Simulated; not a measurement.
# Se6Mn2Yb2, PBE +U: a self-consistent calculation at fixed positions

Program: an electronic-structure code (development build), plane waves with its own PAW datasets. The cell is a known structure type with other elements put in, at an estimated volume. It was generated, and needn't be a real material.

## Input

Lengths are in Å, energies in eV and positions fractional. Keys for the starting density, mixing and convergence are left out.

```yaml
crystal:
  lattice:
    - [3.94693831, 0.0, 0.0]
    - [1.97346916, -6.3782564, 0.0]
    - [0.0, 0.0, -9.18509119]
  atoms:
    - { symbol: Se, position: [0.08702, 0.82596, 0.75] }
    - { symbol: Se, position: [0.91298, 0.17404, 0.25] }
    - { symbol: Mn, position: [0.0, 0.0, 0.0] }
    - { symbol: Mn, position: [0.0, 0.0, 0.5] }
    - { symbol: Yb, position: [0.74949, 0.50102, 0.75] }
    - { symbol: Yb, position: [0.25051, 0.49898, 0.25] }
    - { symbol: Se, position: [0.35334, 0.29332, 0.93962] }
    - { symbol: Se, position: [0.64666, 0.70668, 0.43962] }
    - { symbol: Se, position: [0.64666, 0.70668, 0.06038] }
    - { symbol: Se, position: [0.35334, 0.29332, 0.56038] }
kpoints:
  mp_grid: { grid: [5, 3, 2], shift: [0.0, 0.5, 0.5] }
magnetization:
  spin_polarized: true
scf:
  occupations: { method: fermi_dirac }
hamiltonian:
  pseudopotentials: { kind: paw }
  xc: pbe
  hubbard:
    projectors: all-electron-ortho-atomic
    sites:
      - { species: Mn, l: d, u_eff: 1.81 }
      - { species: Yb, l: f, u_eff: 5.37 }
basis:
  ecutwfc: 420
```

## Result

- Free energy: -68208.5214 eV per cell, -6820.8521 eV per atom (its zero depends on the PAW datasets)
- Energy extrapolated to zero smearing: -68208.3991 eV per cell
- Valence electrons: 174
- k-points at the start of the run: 8
- Spin: collinear
- Total spin moment of the cell: about 6.8 μB

Electrons near each atom are the smooth valence density's integral over a sphere (radii in Å: Se 1.40, Mn 1.40, Yb 1.40). The spheres may overlap, only waves up to 11 Å⁻¹ are summed, and the values aren't ionic charges. The spin moments are the program's own, from other spheres that don't overlap.

| Atom | Electrons | Spin moment, μB |
|---|---|---|
| Se 1 | 15.06 | -0.15 |
| Se 2 | 15.06 | -0.15 |
| Mn 3 | 13.93 | 4.03 |
| Mn 4 | 13.93 | 4.03 |
| Yb 5 | 22.10 | -0.13 |
| Yb 6 | 22.10 | -0.13 |
| Se 7 | 14.93 | -0.23 |
| Se 8 | 14.93 | -0.23 |
| Se 9 | 14.93 | -0.23 |
| Se 10 | 14.93 | -0.23 |

Long-wave Fourier components of the smooth valence density, as its integral over the cell times exp(-iG·r), in electrons:

| h k l | d, Å | Re | Im |
|---|---|---|---|
| 0 1 0 | 6.378 | -18.4 | 0.00 |
| 0 1 1 | 5.239 | -5.20 | 0.00 |
| 0 1 -1 | 5.239 | 5.20 | 0.00 |
| 0 0 2 | 4.593 | -2.99 | 0.00 |
| 1 0 0 | 3.771 | 14.1 | 0.00 |
| 1 1 0 | 3.771 | 14.1 | 0.00 |
| 0 1 2 | 3.727 | 38.8 | 0.00 |
| 0 1 -2 | 3.727 | 38.8 | 0.00 |
| 1 0 1 | 3.488 | -9.25 | 0.00 |
| 1 0 -1 | 3.488 | 9.25 | 0.00 |
| 1 1 1 | 3.488 | 9.25 | 0.00 |
| 1 1 -1 | 3.488 | -9.25 | 0.00 |
| 0 2 0 | 3.189 | 3.68 | 0.00 |
| 0 2 1 | 3.013 | -25.8 | 0.00 |

This state isn't known to be the ground state.
